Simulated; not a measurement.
# ZrI2CH3, a composed functional: a self-consistent calculation at fixed positions

Program: an electronic-structure code (development build), plane waves with its own PAW datasets. The system is an isolated atom, molecule or cluster in a periodic box.

## Input

Lengths are in Å, energies in eV and positions fractional. Keys for the starting density, mixing and convergence are left out.

```yaml
crystal:
  lattice:
    - [12.428667, 0.0, 0.0]
    - [0.0, 9.708734, 0.0]
    - [0.0, 0.0, 12.720764]
  atoms:
    - { symbol: Zr, position: [0.449171125, 0.608313831, 0.492289568] }
    - { symbol: I, position: [0.324013175, 0.484159607, 0.298942496] }
    - { symbol: I, position: [0.694031797, 0.524184834, 0.456617262] }
    - { symbol: C, position: [0.391017734, 0.50179779, 0.63771707] }
    - { symbol: H, position: [0.392648342, 0.391686169, 0.626639207] }
    - { symbol: H, position: [0.440547356, 0.530424472, 0.701057504] }
    - { symbol: H, position: [0.305968203, 0.519360757, 0.653063691] }
kpoints:
  mp_grid: { grid: [1, 1, 1], shift: [0.0, 0.0, 0.0] }
magnetization:
  spin_polarized: true
scf:
  occupations: { method: methfessel_paxton, width: 0.0931 }
hamiltonian:
  pseudopotentials: { kind: paw }
  xc: { exchange: r2scan, correlation: pbesol }
basis:
  ecutwfc: 500
```

## Result

- Free energy: -19578.7540 eV per cell, -2796.9649 eV per atom (its zero depends on the PAW datasets)
- Energy extrapolated to zero smearing: -19578.7540 eV per cell
- Valence electrons: 53
- k-points at the start of the run: 1
- Spin: collinear
- Total spin moment of the cell: about 1.0 μB

Electrons near each atom are the smooth valence density's integral over a sphere (radii in Å: Zr 1.40, I 1.40, C 1.06, H 0.66). The spheres may overlap, only waves up to 11 Å⁻¹ are summed, and the values aren't ionic charges. The spin moments are the program's own, from other spheres that don't overlap.

| Atom | Electrons | Spin moment, μB |
|---|---|---|
| Zr 1 | 9.70 | 0.43 |
| I 2 | 15.04 | -0.03 |
| I 3 | 15.04 | -0.03 |
| C 4 | 4.52 | -0.01 |
| H 5 | 0.88 | 0.00 |
| H 6 | 0.91 | 0.00 |
| H 7 | 0.87 | 0.00 |

Long-wave Fourier components of the smooth valence density, as its integral over the cell times exp(-iG·r), in electrons:

| h k l | d, Å | Re | Im |
|---|---|---|---|
| 0 0 1 | 12.721 | -36.1 | -15.5 |
| 1 0 0 | 12.429 | -28.6 | -6.98 |
| 0 1 0 | 9.709 | -47.0 | 7.19 |
| 1 0 1 | 8.890 | 13.8 | 0.68 |
| 1 0 -1 | 8.890 | 26.8 | -9.30 |
| 0 1 1 | 7.718 | 31.0 | 6.62 |
| 0 1 -1 | 7.718 | 31.7 | -22.3 |
| 1 1 0 | 7.651 | 22.7 | 0.05 |
| 1 -1 0 | 7.651 | 26.3 | 11.7 |
| 1 1 1 | 6.556 | -9.94 | 7.74 |
| 1 1 -1 | 6.556 | -22.3 | 13.7 |
| 1 -1 1 | 6.556 | -11.6 | -7.65 |
| 1 -1 -1 | 6.556 | -23.7 | 4.94 |
| 0 0 2 | 6.360 | 8.50 | 11.6 |

This state isn't known to be the ground state.
